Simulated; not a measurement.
# PbS, r2SCAN: a self-consistent calculation at fixed positions

Program: an electronic-structure code (development build), plane waves with its own PAW datasets. The cell is a known structure type with other elements put in, then strained and with its atoms displaced. It was generated, and needn't be a real material.

## Input

Lengths are in Å, energies in eV and positions fractional. Keys for the starting density, mixing and convergence are left out.

```yaml
crystal:
  lattice:
    - [0.092842, 2.892844, 3.000429]
    - [2.949056, 0.07452, 3.018751]
    - [2.975855, 2.937965, 0.047721]
  atoms:
    - { symbol: Pb, position: [0.052498, 0.988601, 0.927691] }
    - { symbol: S, position: [0.484946, 0.5091, 0.448718] }
kpoints:
  mp_grid: { grid: [5, 5, 5], shift: [0.0, 0.0, 0.0] }
magnetization:
  spin_polarized: false
scf:
  occupations: { method: tetrahedron }
  lower_state_search: "off"
hamiltonian:
  pseudopotentials: { kind: paw }
  xc: r2scan
basis:
  ecutwfc: 500
```

## Result

- Free energy: -12827.9246 eV per cell, -6413.9623 eV per atom (its zero depends on the PAW datasets)
- Valence electrons: 20
- k-points at the start of the run: 63
- Spin: not polarised

Electrons near each atom are the smooth valence density's integral over a sphere (radii in Å: Pb 1.40, S 1.32). The spheres may overlap, only waves up to 11 Å⁻¹ are summed, and the values aren't ionic charges.

| Atom | Electrons |
|---|---|
| Pb 1 | 11.90 |
| S 2 | 5.32 |

Long-wave Fourier components of the smooth valence density, as its integral over the cell times exp(-iG·r), in electrons:

| h k l | d, Å | Re | Im |
|---|---|---|---|
| 1 1 1 | 3.462 | 5.24 | 0.50 |
| 0 0 1 | 3.389 | 4.46 | 2.65 |
| 0 1 0 | 3.344 | 5.10 | 0.76 |
| 1 0 0 | 3.317 | 4.68 | -2.93 |
| 1 1 0 | 2.985 | 9.85 | -1.77 |
| 0 1 1 | 2.914 | 8.73 | 4.28 |
| 1 0 1 | 2.876 | 9.34 | 1.92 |
| 1 2 1 | 2.108 | 5.49 | 1.54 |
| 1 1 2 | 2.090 | 4.42 | 3.41 |
| 2 1 1 | 2.081 | 5.39 | -0.19 |
| 1 0 -1 | 2.062 | 4.09 | -3.39 |
| 0 1 -1 | 2.062 | 5.03 | -2.03 |
| 1 -1 0 | 2.006 | 4.73 | -1.55 |
| 2 2 1 | 1.813 | 3.21 | -0.37 |

This state isn't known to be the ground state.
